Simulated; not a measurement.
# KCl, PBE: a self-consistent calculation at fixed positions

Program: an electronic-structure code (development build), plane waves with its own PAW datasets. The cell matches entry 9003128 of the Crystallography Open Database, at 0.957 times its volume per atom.

## Input

Lengths are in Å, energies in eV and positions fractional. Keys for the starting density, mixing and convergence are left out.

```yaml
crystal:
  lattice:
    - [0.0, 3.14788, 3.14788]
    - [3.14788, 0.0, 3.14788]
    - [3.14788, 3.14788, 0.0]
  atoms:
    - { symbol: K, position: [0.0, 0.0, 0.0] }
    - { symbol: Cl, position: [0.5, 0.5, 0.5] }
kpoints:
  mp_grid: { grid: [5, 5, 5], shift: [0.0, 0.0, 0.0] }
magnetization:
  spin_polarized: false
scf:
  occupations: { method: fermi_dirac }
  lower_state_search: "off"
hamiltonian:
  pseudopotentials: { kind: paw }
  xc: pbe
basis:
  ecutwfc: 420
```

## Result

- Free energy: -2621.2204 eV per cell, -1310.6102 eV per atom (its zero depends on the PAW datasets)
- Energy extrapolated to zero smearing: -2621.2204 eV per cell
- Valence electrons: 16
- k-points at the start of the run: 10
- Spin: not polarised

Electrons near each atom are the smooth valence density's integral over a sphere (radii in Å: K 1.40, Cl 1.28). The spheres may overlap, only waves up to 11 Å⁻¹ are summed, and the values aren't ionic charges.

| Atom | Electrons |
|---|---|
| K 1 | 7.83 |
| Cl 2 | 6.23 |

Long-wave Fourier components of the smooth valence density, as its integral over the cell times exp(-iG·r), in electrons:

| h k l | d, Å | Re | Im |
|---|---|---|---|
| 0 0 1 | 3.635 | 1.37 | 0.00 |
| 0 1 0 | 3.635 | 1.37 | 0.00 |
| 1 0 0 | 3.635 | 1.37 | 0.00 |
| 1 1 1 | 3.635 | 1.37 | 0.00 |
| 0 1 1 | 3.148 | 9.10 | 0.00 |
| 1 0 1 | 3.148 | 9.10 | 0.00 |
| 1 1 0 | 3.148 | 9.10 | 0.00 |
| 0 1 -1 | 2.226 | 5.45 | 0.00 |
| 1 0 -1 | 2.226 | 5.45 | 0.00 |
| 1 1 2 | 2.226 | 5.45 | 0.00 |
| 1 2 1 | 2.226 | 5.45 | 0.00 |
| 1 -1 0 | 2.226 | 5.45 | 0.00 |
| 2 1 1 | 2.226 | 5.45 | 0.00 |
| 0 1 2 | 1.898 | 1.56 | 0.00 |

This state isn't known to be the ground state.
